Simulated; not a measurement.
# P4Cr2, PBE: a self-consistent calculation at fixed positions

Program: an electronic-structure code (development build), plane waves with its own PAW datasets. The cell is strained, with displaced atoms. It was generated, and needn't be a real material.

## Input

Lengths are in Å, energies in eV and positions fractional. Keys for the starting density, mixing and convergence are left out.

```yaml
crystal:
  lattice:
    - [0.020722, 3.049692, -0.082527]
    - [3.982891, -1.496798, 0.036177]
    - [-0.579547, 1.688739, -6.094118]
  atoms:
    - { symbol: P, position: [0.571339, 0.829274, 0.572336] }
    - { symbol: P, position: [0.376824, 0.2254, 0.419948] }
    - { symbol: P, position: [0.145168, 0.228084, 0.959943] }
    - { symbol: P, position: [0.887368, 0.706699, 0.000786] }
    - { symbol: Cr, position: [0.813956, 0.338783, 0.700741] }
    - { symbol: Cr, position: [0.091187, 0.638127, 0.288828] }
kpoints:
  mp_grid: { grid: [6, 5, 3], shift: [0.5, 0.5, 0.0] }
magnetization:
  spin_polarized: false
scf:
  occupations: { method: fermi_dirac }
  lower_state_search: "off"
hamiltonian:
  pseudopotentials: { kind: paw }
  xc: pbe
basis:
  ecutwfc: 420
```

## Result

- Free energy: -9779.2651 eV per cell, -1629.8775 eV per atom (its zero depends on the PAW datasets)
- Energy extrapolated to zero smearing: -9779.2379 eV per cell
- Valence electrons: 48
- k-points at the start of the run: 45
- Spin: not polarised

Electrons near each atom are the smooth valence density's integral over a sphere (radii in Å: P 1.39, Cr 1.40). The spheres may overlap, only waves up to 11 Å⁻¹ are summed, and the values aren't ionic charges.

| Atom | Electrons |
|---|---|
| P 1 | 5.21 |
| P 2 | 5.20 |
| P 3 | 5.22 |
| P 4 | 5.26 |
| Cr 5 | 14.66 |
| Cr 6 | 14.23 |

Long-wave Fourier components of the smooth valence density, as the integral over the cell of the density times exp(-iG·r), in electrons:

| h k l | d, Å | Re | Im |
|---|---|---|---|
| 0 0 1 | 6.047 | -6.09 | 0.55 |
| 0 1 0 | 3.974 | -11.5 | -1.36 |
| 0 1 -1 | 3.479 | -13.0 | -0.70 |
| 0 1 1 | 3.183 | 15.7 | 2.46 |
| 0 0 2 | 3.023 | -10.8 | -0.12 |
| 1 -1 1 | 2.806 | 3.29 | -0.15 |
| 1 0 1 | 2.796 | -11.9 | -5.06 |
| 1 0 0 | 2.775 | 10.8 | 2.87 |
| 1 -1 0 | 2.702 | -14.6 | -4.26 |
| 0 1 -2 | 2.526 | 13.4 | 0.50 |
| 1 -1 2 | 2.413 | 16.2 | 4.74 |
| 1 0 2 | 2.353 | -0.72 | -0.69 |
| 1 0 -1 | 2.316 | 10.8 | 2.28 |
| 0 1 2 | 2.302 | 2.87 | 0.12 |

This state isn't known to be the ground state. Spin polarisation was switched off, and a magnetic state may lie much lower.
